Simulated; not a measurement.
# Ta4O10, r2SCAN: a self-consistent calculation at fixed positions

Program: an electronic-structure code (development build), plane waves with its own PAW datasets. The cell is strained, with displaced atoms. It was generated, and needn't be a real material.

## Input

Lengths are in Å, energies in eV and positions fractional. Keys for the starting density, mixing and convergence are left out.

```yaml
crystal:
  lattice:
    - [6.34528194, 2.46583472, 0.06630167]
    - [6.31175124, -2.37751034, 0.07625567]
    - [1.28855323, 0.02039528, -5.28363771]
  atoms:
    - { symbol: Ta, position: [0.39086799, 0.89059294, 0.7383112] }
    - { symbol: Ta, position: [0.10842819, 0.60872427, 0.75885688] }
    - { symbol: Ta, position: [0.61411101, 0.10317693, 0.26594261] }
    - { symbol: Ta, position: [0.88643323, 0.39795757, 0.23497335] }
    - { symbol: O, position: [0.10563058, 0.89215497, 0.74674284] }
    - { symbol: O, position: [0.89980028, 0.09961132, 0.25139518] }
    - { symbol: O, position: [0.44128614, 0.33894068, 0.00234788] }
    - { symbol: O, position: [0.66037835, 0.56084165, 0.48564215] }
    - { symbol: O, position: [0.56431793, 0.65621726, 0.00015763] }
    - { symbol: O, position: [0.33393746, 0.44461612, 0.50721513] }
    - { symbol: O, position: [0.7330598, 0.86339604, 0.6442804] }
    - { symbol: O, position: [0.13430626, 0.26770655, 0.85625899] }
    - { symbol: O, position: [0.26501776, 0.14034696, 0.35986445] }
    - { symbol: O, position: [0.87327348, 0.73248481, 0.14744125] }
kpoints:
  mp_grid: { grid: [4, 4, 4], shift: [0.0, 0.5, 0.0] }
magnetization:
  spin_polarized: false
scf:
  occupations: { method: fermi_dirac }
  lower_state_search: "off"
hamiltonian:
  pseudopotentials: { kind: paw }
  xc: r2scan
basis:
  ecutwfc: 500
```

## Result

- Free energy: -45477.6760 eV per cell, -3248.4054 eV per atom (its zero depends on the PAW datasets)
- Energy extrapolated to zero smearing: -45477.6760 eV per cell
- Valence electrons: 112
- k-points at the start of the run: 32
- Spin: not polarised

Electrons near each atom are the smooth valence density's integral over a sphere (radii in Å: Ta 1.40, O 0.95). The spheres may overlap, only waves up to 11 Å⁻¹ are summed, and the values aren't ionic charges.

| Atom | Electrons |
|---|---|
| Ta 1 | 12.33 |
| Ta 2 | 12.73 |
| Ta 3 | 12.42 |
| Ta 4 | 12.66 |
| O 5 | 5.86 |
| O 6 | 5.84 |
| O 7 | 5.94 |
| O 8 | 6.07 |
| O 9 | 5.98 |
| O 10 | 6.06 |
| O 11 | 5.88 |
| O 12 | 5.89 |
| O 13 | 5.85 |
| O 14 | 5.90 |

Long-wave Fourier components of the smooth valence density, as its integral over the cell times exp(-iG·r), in electrons:

| h k l | d, Å | Re | Im |
|---|---|---|---|
| 1 1 0 | 6.165 | -11.5 | 0.41 |
| 0 0 1 | 5.298 | -0.52 | -0.30 |
| 1 1 1 | 4.559 | -0.08 | -0.51 |
| 1 0 0 | 4.527 | -0.58 | 0.17 |
| 0 1 0 | 4.489 | -1.59 | 0.76 |
| 1 1 -1 | 3.633 | 0.59 | -0.37 |
| 1 0 1 | 3.600 | 26.5 | 0.19 |
| 0 1 1 | 3.565 | -25.3 | -0.10 |
| 1 0 -1 | 3.303 | -20.4 | 0.42 |
| 0 1 -1 | 3.300 | 18.5 | -0.48 |
| 2 1 0 | 3.153 | 2.49 | 0.61 |
| 1 2 0 | 3.114 | 2.28 | 0.88 |
| 2 2 0 | 3.082 | -26.1 | 0.06 |
| 2 2 1 | 2.972 | -0.78 | 0.58 |

This state isn't known to be the ground state.
